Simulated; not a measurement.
# KH, r2SCAN: a self-consistent calculation at fixed positions

Program: an electronic-structure code (development build), plane waves with its own PAW datasets. The cell is a known structure type with other elements put in, then strained and with its atoms displaced. It was generated, and needn't be a real material.

## Input

Lengths are in Å, energies in eV and positions fractional. Keys for the starting density, mixing and convergence are left out.

```yaml
crystal:
  lattice:
    - [-0.02819, 2.982046, 2.928161]
    - [2.953195, 0.031894, 2.868077]
    - [2.978084, 2.94685, 0.007005]
  atoms:
    - { symbol: K, position: [0.006221, 0.001982, 0.99376] }
    - { symbol: H, position: [0.501749, 0.488942, 0.491442] }
kpoints:
  mp_grid: { grid: [5, 5, 5], shift: [0.5, 0.5, 0.5] }
magnetization:
  spin_polarized: false
scf:
  occupations: { method: methfessel_paxton, width: 0.0297 }
  lower_state_search: "off"
hamiltonian:
  pseudopotentials: { kind: paw }
  xc: r2scan
basis:
  ecutwfc: 500
```

## Result

- Free energy: -1558.9784 eV per cell, -779.4892 eV per atom (its zero depends on the PAW datasets)
- Energy extrapolated to zero smearing: -1558.9784 eV per cell
- Valence electrons: 10
- k-points at the start of the run: 63
- Spin: not polarised

Electrons near each atom are the smooth valence density's integral over a sphere (radii in Å: K 1.40, H 0.66). The spheres may overlap, only waves up to 11 Å⁻¹ are summed, and the values aren't ionic charges.

| Atom | Electrons |
|---|---|
| K 1 | 7.81 |
| H 2 | 0.60 |

Long-wave Fourier components of the smooth valence density, as its integral over the cell times exp(-iG·r), in electrons:

| h k l | d, Å | Re | Im |
|---|---|---|---|
| 1 0 0 | 3.443 | 4.69 | -0.21 |
| 1 1 1 | 3.399 | 4.66 | -0.17 |
| 0 0 1 | 3.388 | 4.64 | 0.17 |
| 0 1 0 | 3.349 | 4.61 | -0.13 |
| 0 1 1 | 2.979 | 5.88 | 0.24 |
| 1 0 1 | 2.948 | 5.82 | 0.04 |
| 1 1 0 | 2.894 | 5.71 | -0.20 |
| 1 -1 0 | 2.096 | 3.68 | -0.12 |
| 1 0 -1 | 2.095 | 3.67 | -0.28 |
| 1 1 2 | 2.095 | 3.67 | 0.17 |
| 2 1 1 | 2.089 | 3.65 | -0.12 |
| 1 2 1 | 2.057 | 3.55 | 0.01 |
| 0 1 -1 | 2.042 | 3.50 | -0.15 |
| 1 -1 -1 | 1.803 | 2.02 | -0.11 |

This state isn't known to be the ground state.
